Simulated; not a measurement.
# ZrAs4O6I, r2SCAN: a self-consistent calculation at fixed positions

Program: an electronic-structure code (development build), plane waves with its own PAW datasets. The cell is a known structure type with other elements put in, at an estimated volume. It was generated, and needn't be a real material.

## Input

Lengths are in Å, energies in eV and positions fractional. Keys for the starting density, mixing and convergence are left out.

```yaml
crystal:
  lattice:
    - [5.206028, 0.0, 0.0]
    - [-2.603014, 4.508557, 0.0]
    - [0.0, 0.0, 8.868172]
  atoms:
    - { symbol: Zr, position: [0.0, 0.0, 0.5] }
    - { symbol: As, position: [0.33333, 0.66667, 0.20796] }
    - { symbol: As, position: [0.66666, 0.33333, 0.20796] }
    - { symbol: As, position: [0.33333, 0.66667, 0.79204] }
    - { symbol: As, position: [0.66667, 0.33334, 0.79204] }
    - { symbol: O, position: [0.5, 0.0, 0.3171] }
    - { symbol: O, position: [0.5, 0.5, 0.3171] }
    - { symbol: O, position: [0.0, 0.5, 0.3171] }
    - { symbol: O, position: [0.0, 0.5, 0.6829] }
    - { symbol: O, position: [0.5, 0.5, 0.6829] }
    - { symbol: O, position: [0.5, 0.0, 0.6829] }
    - { symbol: I, position: [0.0, 0.0, 0.0] }
kpoints:
  mp_grid: { grid: [4, 4, 2], shift: [0.0, 0.0, 0.0] }
magnetization:
  spin_polarized: false
scf:
  occupations: { method: gaussian, width: 0.0672 }
  lower_state_search: "off"
hamiltonian:
  pseudopotentials: { kind: paw }
  xc: r2scan
basis:
  ecutwfc: 500
```

## Result

- Free energy: -34586.7118 eV per cell, -2882.2260 eV per atom (its zero depends on the PAW datasets)
- Energy extrapolated to zero smearing: -34586.6986 eV per cell
- Valence electrons: 125
- k-points at the start of the run: 8
- Spin: not polarised

Electrons near each atom are the smooth valence density's integral over a sphere (radii in Å: Zr 1.40, As 1.40, O 0.95, I 1.40). The spheres may overlap, only waves up to 11 Å⁻¹ are summed, and the values aren't ionic charges.

| Atom | Electrons |
|---|---|
| Zr 1 | 9.73 |
| As 2 | 15.20 |
| As 3 | 15.20 |
| As 4 | 15.20 |
| As 5 | 15.20 |
| O 6 | 5.84 |
| O 7 | 5.84 |
| O 8 | 5.84 |
| O 9 | 5.84 |
| O 10 | 5.84 |
| O 11 | 5.84 |
| I 12 | 15.11 |

Long-wave Fourier components of the smooth valence density, as its integral over the cell times exp(-iG·r), in electrons:

| h k l | d, Å | Re | Im |
|---|---|---|---|
| 0 0 1 | 8.868 | 5.64 | 0.00 |
| 1 0 0 | 4.509 | -13.1 | 0.00 |
| 0 1 0 | 4.509 | -13.1 | 0.00 |
| 1 -1 0 | 4.509 | -13.1 | 0.00 |
| 0 0 2 | 4.434 | -40.7 | 0.00 |
| 0 1 1 | 4.019 | 2.79 | 0.00 |
| 0 1 -1 | 4.019 | 2.79 | 0.00 |
| 1 0 1 | 4.019 | 2.79 | 0.00 |
| 1 0 -1 | 4.019 | 2.79 | 0.00 |
| 1 -1 1 | 4.019 | 2.79 | 0.00 |
| 1 -1 -1 | 4.019 | 2.79 | 0.00 |
| 1 0 2 | 3.161 | 40.2 | 0.00 |
| 1 0 -2 | 3.161 | 40.2 | 0.00 |
| 0 1 2 | 3.161 | 40.2 | 0.00 |

This state isn't known to be the ground state.
